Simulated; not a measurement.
# Cl2F4Tm2, r2SCAN: a self-consistent calculation at fixed positions

Program: an electronic-structure code (development build), plane waves with its own PAW datasets. The cell is a known structure type with other elements put in, then strained and with its atoms displaced. It was generated, and needn't be a real material.

## Input

Lengths are in Å, energies in eV and positions fractional. Keys for the starting density, mixing and convergence are left out.

```yaml
crystal:
  lattice:
    - [3.140731, 3.197761, 0.114959]
    - [3.199616, -3.256071, -0.00872]
    - [-0.116916, -0.134776, -6.994907]
  atoms:
    - { symbol: Cl, position: [0.261841, 0.755385, 0.213844], spin: 0.0 }
    - { symbol: Cl, position: [0.733338, 0.243517, 0.789403], spin: 0.0 }
    - { symbol: F, position: [0.455752, 0.970624, 0.333786], spin: 0.0 }
    - { symbol: F, position: [0.021332, 0.530469, 0.340531], spin: 0.0 }
    - { symbol: F, position: [0.962982, 0.466279, 0.660008], spin: 0.0 }
    - { symbol: F, position: [0.526638, 0.034138, 0.661869], spin: 0.0 }
    - { symbol: Tm, position: [0.252512, 0.757101, 0.871314], spin: 2.0 }
    - { symbol: Tm, position: [0.755653, 0.249955, 0.123734], spin: -2.0 }
kpoints:
  mp_grid: { grid: [4, 4, 3], shift: [0.5, 0.5, 0.0] }
magnetization:
  spin_polarized: true
scf:
  occupations: { method: gaussian, width: 0.2263 }
hamiltonian:
  pseudopotentials: { kind: paw }
  xc: r2scan
basis:
  ecutwfc: 500
```

## Result

- Free energy: -31243.5235 eV per cell, -3905.4404 eV per atom (its zero depends on the PAW datasets)
- Energy extrapolated to zero smearing: -31243.4863 eV per cell
- Valence electrons: 88
- k-points at the start of the run: 24
- Spin: collinear
- Total spin moment of the cell: about 0.0 μB

Electrons near each atom are the smooth valence density's integral over a sphere (radii in Å: Cl 1.28, F 0.96, Tm 1.40). The spheres may overlap, only waves up to 11 Å⁻¹ are summed, and the values aren't ionic charges. The spin moments are the program's own, from other spheres that don't overlap.

| Atom | Electrons | Spin moment, μB |
|---|---|---|
| Cl 1 | 7.57 | 0.00 |
| Cl 2 | 7.48 | 0.00 |
| F 3 | 6.95 | -0.01 |
| F 4 | 6.82 | 0.00 |
| F 5 | 6.82 | 0.00 |
| F 6 | 6.92 | 0.01 |
| Tm 7 | 20.87 | 1.46 |
| Tm 8 | 20.92 | -1.47 |

Long-wave Fourier components of the smooth valence density, as its integral over the cell times exp(-iG·r), in electrons:

| h k l | d, Å | Re | Im |
|---|---|---|---|
| 0 0 1 | 6.988 | 18.2 | 0.36 |
| 0 1 0 | 4.564 | 0.96 | -0.35 |
| 1 0 0 | 4.477 | -0.21 | -0.06 |
| 1 0 -1 | 3.860 | -12.8 | 1.39 |
| 0 1 1 | 3.827 | -11.4 | 0.20 |
| 0 1 -1 | 3.816 | 13.4 | -0.86 |
| 1 0 1 | 3.685 | 12.0 | -0.44 |
| 0 0 2 | 3.494 | -17.6 | 0.02 |
| 1 -1 0 | 3.225 | -62.9 | -1.19 |
| 1 1 0 | 3.168 | 18.9 | -2.43 |
| 1 -1 -1 | 2.972 | -13.3 | 0.98 |
| 1 1 -1 | 2.923 | 34.7 | -0.92 |
| 1 -1 1 | 2.886 | -11.7 | 0.37 |
| 1 1 1 | 2.849 | 32.5 | -0.14 |

This state isn't known to be the ground state. An open f shell has many self-consistent states, and a run often ends in a higher one.
